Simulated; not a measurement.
# Zn2CaSb2, PBE: a self-consistent calculation at fixed positions

Program: an electronic-structure code (development build), plane waves with its own PAW datasets. The cell is a slab in vacuum. It was generated, and needn't be a real material.

## Input

Lengths are in Å, energies in eV and positions fractional. Keys for the starting density, mixing and convergence are left out.

```yaml
crystal:
  lattice:
    - [7.462666, 0.0, 0.0]
    - [-0.000574, -4.440903, 0.0]
    - [0.0, 0.0, 19.64706596]
  atoms:
    - { symbol: Zn, position: [0.647207, 0.420412, 0.48975221] }
    - { symbol: Zn, position: [0.364288, 0.913642, 0.55964341] }
    - { symbol: Ca, position: [0.986694, 0.898356, 0.43263457] }
    - { symbol: Sb, position: [0.250285, 0.423764, 0.50047848] }
    - { symbol: Sb, position: [0.748702, 0.92023, 0.56736543] }
kpoints:
  mp_grid: { grid: [3, 4, 1], shift: [0.5, 0.0, 0.0] }
magnetization:
  spin_polarized: false
scf:
  occupations: { method: fermi_dirac }
  lower_state_search: "off"
hamiltonian:
  pseudopotentials: { kind: paw }
  xc: pbe
efield:
  axis: 3
  dipole_correction: true
basis:
  ecutwfc: 420
```

## Result

- Free energy: -21423.0178 eV per cell, -4284.6036 eV per atom (its zero depends on the PAW datasets)
- Energy extrapolated to zero smearing: -21422.9631 eV per cell
- Valence electrons: 64
- k-points at the start of the run: 7
- Spin: not polarised

Electrons near each atom are the smooth valence density's integral over a sphere (radii in Å: Zn 1.40, Ca 1.40, Sb 1.40). The spheres may overlap, only waves up to 11 Å⁻¹ are summed, and the values aren't ionic charges.

| Atom | Electrons |
|---|---|
| Zn 1 | 10.99 |
| Zn 2 | 11.05 |
| Ca 3 | 8.33 |
| Sb 4 | 13.14 |
| Sb 5 | 12.99 |

Long-wave Fourier components of the smooth valence density, as its integral over the cell times exp(-iG·r), in electrons:

| h k l | d, Å | Re | Im |
|---|---|---|---|
| 0 0 1 | 19.647 | -60.1 | 5.76 |
| 0 0 2 | 9.823 | 49.6 | -10.2 |
| 1 0 0 | 7.463 | -5.61 | 1.21 |
| 1 0 1 | 6.976 | 4.17 | -6.14 |
| 1 0 -1 | 6.976 | 7.41 | 5.13 |
| 0 0 3 | 6.549 | -35.4 | 12.4 |
| 1 0 2 | 5.942 | -3.70 | 8.65 |
| 1 0 -2 | 5.942 | -8.73 | -11.3 |
| 1 0 3 | 4.922 | 4.35 | -8.57 |
| 1 0 -3 | 4.922 | 8.93 | 15.7 |
| 0 0 4 | 4.912 | 20.6 | -12.0 |
| 0 1 0 | 4.441 | 5.21 | 4.74 |
| 0 1 1 | 4.332 | -5.96 | 1.90 |
| 0 1 -1 | 4.332 | -0.56 | -8.97 |

This state isn't known to be the ground state.
